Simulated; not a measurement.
# Li6As2O8, PBE: a self-consistent calculation at fixed positions

Program: an electronic-structure code (development build), plane waves with its own PAW datasets. The cell is a known structure type with other elements put in, then strained and with its atoms displaced. It was generated, and needn't be a real material.

## Input

Lengths are in Å, energies in eV and positions fractional. Keys for the starting density, mixing and convergence are left out.

```yaml
crystal:
  lattice:
    - [6.187176, 0.155514, -0.115691]
    - [0.133246, 5.321595, -0.088789]
    - [-0.091861, -0.082281, 4.984017]
  atoms:
    - { symbol: Li, position: [0.235555, 0.3301, 0.98724] }
    - { symbol: Li, position: [0.255917, 0.649731, 0.53285] }
    - { symbol: Li, position: [0.761722, 0.348915, 0.979765] }
    - { symbol: Li, position: [0.74918, 0.716421, 0.458201] }
    - { symbol: Li, position: [0.497642, 0.836246, 0.003683] }
    - { symbol: Li, position: [0.984017, 0.163862, 0.49302] }
    - { symbol: As, position: [0.004125, 0.82803, 0.976988] }
    - { symbol: As, position: [0.49908, 0.190997, 0.508609] }
    - { symbol: O, position: [0.203938, 0.670838, 0.873746] }
    - { symbol: O, position: [0.303273, 0.336194, 0.481465] }
    - { symbol: O, position: [0.798786, 0.690756, 0.939048] }
    - { symbol: O, position: [0.706627, 0.267843, 0.387687] }
    - { symbol: O, position: [0.000209, 0.11656, 0.915487] }
    - { symbol: O, position: [0.509011, 0.904227, 0.429318] }
    - { symbol: O, position: [0.486167, 0.195981, 0.816557] }
    - { symbol: O, position: [0.038078, 0.821003, 0.289956] }
kpoints:
  mp_grid: { grid: [3, 4, 4], shift: [0.0, 0.0, 0.5] }
magnetization:
  spin_polarized: false
scf:
  occupations: { method: methfessel_paxton, width: 0.0135 }
  lower_state_search: "off"
hamiltonian:
  pseudopotentials: { kind: paw }
  xc: pbe
basis:
  ecutwfc: 420
```

## Result

- Free energy: -15480.7356 eV per cell, -967.5460 eV per atom (its zero depends on the PAW datasets)
- Energy extrapolated to zero smearing: -15480.7356 eV per cell
- Valence electrons: 96
- k-points at the start of the run: 24
- Spin: not polarised

Electrons near each atom are the smooth valence density's integral over a sphere (radii in Å: Li 1.40, As 1.40, O 0.95). The spheres may overlap, only waves up to 11 Å⁻¹ are summed, and the values aren't ionic charges.

| Atom | Electrons |
|---|---|
| Li 1 | 3.62 |
| Li 2 | 4.60 |
| Li 3 | 3.61 |
| Li 4 | 3.41 |
| Li 5 | 3.02 |
| Li 6 | 3.34 |
| As 7 | 19.43 |
| As 8 | 20.38 |
| O 9 | 6.04 |
| O 10 | 6.36 |
| O 11 | 6.10 |
| O 12 | 6.06 |
| O 13 | 5.98 |
| O 14 | 6.02 |
| O 15 | 6.06 |
| O 16 | 6.00 |

Long-wave Fourier components of the smooth valence density, as the integral over the cell of the density times exp(-iG·r), in electrons:

| h k l | d, Å | Re | Im |
|---|---|---|---|
| 1 0 0 | 6.178 | 0.04 | -1.71 |
| 0 1 0 | 5.314 | 13.4 | -1.44 |
| 0 0 1 | 4.979 | -0.10 | 4.53 |
| 1 1 0 | 4.131 | 1.92 | 28.4 |
| 1 0 -1 | 3.947 | 25.0 | 2.81 |
| 1 -1 0 | 3.934 | -0.21 | -22.5 |
| 1 0 1 | 3.811 | 34.0 | 0.53 |
| 0 1 -1 | 3.693 | -3.05 | 25.0 |
| 0 1 1 | 3.577 | 2.61 | 21.2 |
| 1 1 -1 | 3.258 | 12.5 | -1.77 |
| 1 1 1 | 3.106 | 5.67 | -5.59 |
| 2 0 0 | 3.089 | 18.6 | -1.25 |
| 1 -1 1 | 3.088 | 10.6 | -1.40 |
| 1 -1 -1 | 3.086 | 9.95 | -3.92 |

This state isn't known to be the ground state.
